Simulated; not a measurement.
# NaF6P, PBE: a self-consistent calculation at fixed positions

Program: an electronic-structure code (development build), plane waves with its own PAW datasets. The cell matches entry 1521416 of the Crystallography Open Database, at 0.975 times its volume per atom.

## Input

Lengths are in Å, energies in eV and positions fractional. Keys for the starting density, mixing and convergence are left out.

```yaml
crystal:
  lattice:
    - [0.0, 3.77543, 3.77543]
    - [3.77543, 0.0, 3.77543]
    - [3.77543, 3.77543, 0.0]
  atoms:
    - { symbol: Na, position: [0.5, 0.5, 0.5] }
    - { symbol: F, position: [0.7971, 0.2029, 0.2029] }
    - { symbol: F, position: [0.2029, 0.7971, 0.2029] }
    - { symbol: F, position: [0.2029, 0.7971, 0.7971] }
    - { symbol: F, position: [0.7971, 0.2029, 0.7971] }
    - { symbol: F, position: [0.2029, 0.2029, 0.7971] }
    - { symbol: F, position: [0.7971, 0.7971, 0.2029] }
    - { symbol: P, position: [0.0, 0.0, 0.0] }
kpoints:
  mp_grid: { grid: [4, 4, 4], shift: [0.0, 0.0, 0.0] }
magnetization:
  spin_polarized: false
scf:
  occupations: { method: fermi_dirac }
  lower_state_search: "off"
hamiltonian:
  pseudopotentials: { kind: paw }
  xc: pbe
basis:
  ecutwfc: 420
```

## Result

- Free energy: -7096.1093 eV per cell, -887.0137 eV per atom (its zero depends on the PAW datasets)
- Energy extrapolated to zero smearing: -7096.1093 eV per cell
- Valence electrons: 56
- k-points at the start of the run: 8
- Spin: not polarised

Electrons near each atom are the smooth valence density's integral over a sphere (radii in Å: Na 1.40, F 0.96, P 1.39). The spheres may overlap, only waves up to 11 Å⁻¹ are summed, and the values aren't ionic charges.

| Atom | Electrons |
|---|---|
| Na 1 | 8.41 |
| F 2 | 6.94 |
| F 3 | 6.94 |
| F 4 | 6.94 |
| F 5 | 6.94 |
| F 6 | 6.94 |
| F 7 | 6.94 |
| P 8 | 13.99 |

Long-wave Fourier components of the smooth valence density, as its integral over the cell times exp(-iG·r), in electrons:

| h k l | d, Å | Re | Im |
|---|---|---|---|
| 0 0 1 | 4.359 | 6.09 | 0.00 |
| 0 1 0 | 4.359 | 6.09 | 0.00 |
| 1 0 0 | 4.359 | 6.09 | 0.00 |
| 1 1 1 | 4.359 | 6.09 | 0.00 |
| 0 1 1 | 3.775 | 23.4 | 0.00 |
| 1 0 1 | 3.775 | 23.4 | 0.00 |
| 1 1 0 | 3.775 | 23.4 | 0.00 |
| 0 1 -1 | 2.670 | 0.64 | 0.00 |
| 1 0 -1 | 2.670 | 0.64 | 0.00 |
| 1 1 2 | 2.670 | 0.64 | 0.00 |
| 1 2 1 | 2.670 | 0.64 | 0.00 |
| 1 -1 0 | 2.670 | 0.64 | 0.00 |
| 2 1 1 | 2.670 | 0.64 | 0.00 |
| 0 1 2 | 2.277 | -6.93 | 0.00 |

This state isn't known to be the ground state.
